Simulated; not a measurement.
# AsLiS4Fe, r2SCAN: a self-consistent calculation at fixed positions

Program: an electronic-structure code (development build), plane waves with its own PAW datasets. The cell is a known structure type with other elements put in, at an estimated volume. It was generated, and needn't be a real material.

## Input

Lengths are in Å, energies in eV and positions fractional. Keys for the starting density, mixing and convergence are left out.

```yaml
crystal:
  lattice:
    - [0.0, 5.69726307, 0.0]
    - [5.69726307, 0.0, 0.0]
    - [2.84863203, 2.84863203, -4.42535791]
  atoms:
    - { symbol: As, position: [0.75, 0.25, 0.5] }
    - { symbol: Li, position: [0.5, 0.5, 0.0] }
    - { symbol: S, position: [0.412, 0.9223, 0.7304] }
    - { symbol: S, position: [0.0777, 0.1424, 0.2696] }
    - { symbol: S, position: [0.8576, 0.3473, 0.7304] }
    - { symbol: S, position: [0.6527, 0.588, 0.2696] }
    - { symbol: Fe, position: [0.0, 0.0, 0.0] }
kpoints:
  mp_grid: { grid: [4, 4, 4], shift: [0.0, 0.0, 0.5] }
magnetization:
  spin_polarized: true
scf:
  occupations: { method: fermi_dirac }
hamiltonian:
  pseudopotentials: { kind: paw }
  xc: r2scan
basis:
  ecutwfc: 500
```

## Result

- Free energy: -13181.5414 eV per cell, -1883.0773 eV per atom (its zero depends on the PAW datasets)
- Energy extrapolated to zero smearing: -13181.5382 eV per cell
- Valence electrons: 58
- k-points at the start of the run: 32 (the crystal's symmetry wasn't imposed)
- Spin: collinear
- Total spin moment of the cell: about 4.0 μB

Electrons near each atom are the smooth valence density's integral over a sphere (radii in Å: As 1.40, Li 1.40, S 1.32, Fe 1.40). The spheres may overlap, only waves up to 11 Å⁻¹ are summed, and the values aren't ionic charges. The spin moments are the program's own, from other spheres that don't overlap.

| Atom | Electrons | Spin moment, μB |
|---|---|---|
| As 1 | 15.42 | 0.00 |
| Li 2 | 2.94 | 0.01 |
| S 3 | 5.64 | 0.05 |
| S 4 | 5.64 | 0.05 |
| S 5 | 5.64 | 0.05 |
| S 6 | 5.64 | 0.05 |
| Fe 7 | 15.44 | 3.31 |

Long-wave Fourier components of the smooth valence density, as its integral over the cell times exp(-iG·r), in electrons:

| h k l | d, Å | Re | Im |
|---|---|---|---|
| 0 1 1 | 4.791 | 11.7 | 15.0 |
| 1 0 1 | 4.791 | 11.7 | -15.0 |
| 0 1 0 | 4.791 | 11.7 | -15.0 |
| 1 0 0 | 4.791 | 11.7 | 15.0 |
| 0 0 1 | 4.425 | 1.47 | 0.00 |
| 1 -1 0 | 4.029 | 2.87 | 0.00 |
| 1 1 1 | 4.029 | 2.87 | 0.00 |
| 1 1 2 | 2.979 | 23.1 | 9.96 |
| 1 -1 1 | 2.979 | 23.1 | -9.96 |
| 1 -1 -1 | 2.979 | 23.1 | 9.96 |
| 1 1 0 | 2.979 | 23.1 | -9.96 |
| 0 2 1 | 2.849 | 13.6 | 0.00 |
| 2 0 1 | 2.849 | 13.6 | 0.00 |
| 0 1 2 | 2.620 | 8.56 | -7.96 |

This state isn't known to be the ground state.
